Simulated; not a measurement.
# In4Eu2, r2SCAN: a self-consistent calculation at fixed positions

Program: an electronic-structure code (development build), plane waves with its own PAW datasets. The cell is a known structure type with other elements put in, at an estimated volume. It was generated, and needn't be a real material.

## Input

Lengths are in Å, energies in eV and positions fractional. Keys for the starting density, mixing and convergence are left out.

```yaml
crystal:
  lattice:
    - [0.0, 4.250248, 4.250248]
    - [4.250248, 0.0, 4.250248]
    - [4.250248, 4.250248, 0.0]
  atoms:
    - { symbol: In, position: [0.625, 0.625, 0.625] }
    - { symbol: In, position: [0.125, 0.625, 0.625] }
    - { symbol: In, position: [0.625, 0.625, 0.125] }
    - { symbol: In, position: [0.625, 0.125, 0.625] }
    - { symbol: Eu, position: [0.0, 0.0, 0.0] }
    - { symbol: Eu, position: [0.25, 0.25, 0.25] }
kpoints:
  mp_grid: { grid: [4, 4, 4], shift: [0.0, 0.0, 0.0] }
magnetization:
  spin_polarized: false
scf:
  occupations: { method: cold, width: 0.065 }
  lower_state_search: "off"
hamiltonian:
  pseudopotentials: { kind: paw }
  xc: r2scan
basis:
  ecutwfc: 500
```

## Result

- Free energy: -39995.0789 eV per cell, -6665.8465 eV per atom (its zero depends on the PAW datasets)
- Energy extrapolated to zero smearing: -39995.0872 eV per cell
- Valence electrons: 86
- k-points at the start of the run: 8
- Spin: not polarised

Electrons near each atom are the smooth valence density's integral over a sphere (radii in Å: In 1.40, Eu 1.40). The spheres may overlap, only waves up to 11 Å⁻¹ are summed, and the values aren't ionic charges.

| Atom | Electrons |
|---|---|
| In 1 | 11.56 |
| In 2 | 11.56 |
| In 3 | 11.56 |
| In 4 | 11.56 |
| Eu 5 | 14.73 |
| Eu 6 | 14.73 |

Long-wave Fourier components of the smooth valence density, as its integral over the cell times exp(-iG·r), in electrons:

| h k l | d, Å | Re | Im |
|---|---|---|---|
| 0 0 1 | 4.908 | -1.44 | 1.44 |
| 0 1 0 | 4.908 | -1.44 | 1.44 |
| 1 0 0 | 4.908 | -1.44 | 1.44 |
| 1 1 1 | 4.908 | -1.44 | -1.44 |
| 0 1 -1 | 3.005 | 19.1 | 0.00 |
| 1 0 -1 | 3.005 | 19.1 | 0.00 |
| 1 1 2 | 3.005 | 19.1 | 0.00 |
| 1 2 1 | 3.005 | 19.1 | 0.00 |
| 1 -1 0 | 3.005 | 19.1 | 0.00 |
| 2 1 1 | 3.005 | 19.1 | 0.00 |
| 0 1 2 | 2.563 | 17.5 | 17.5 |
| 0 2 1 | 2.563 | 17.5 | 17.5 |
| 1 0 2 | 2.563 | 17.5 | 17.5 |
| 1 1 -1 | 2.563 | 17.5 | -17.5 |

A later search on this cell and these settings reached a state 140 meV per atom lower, so the state above isn't the ground state.
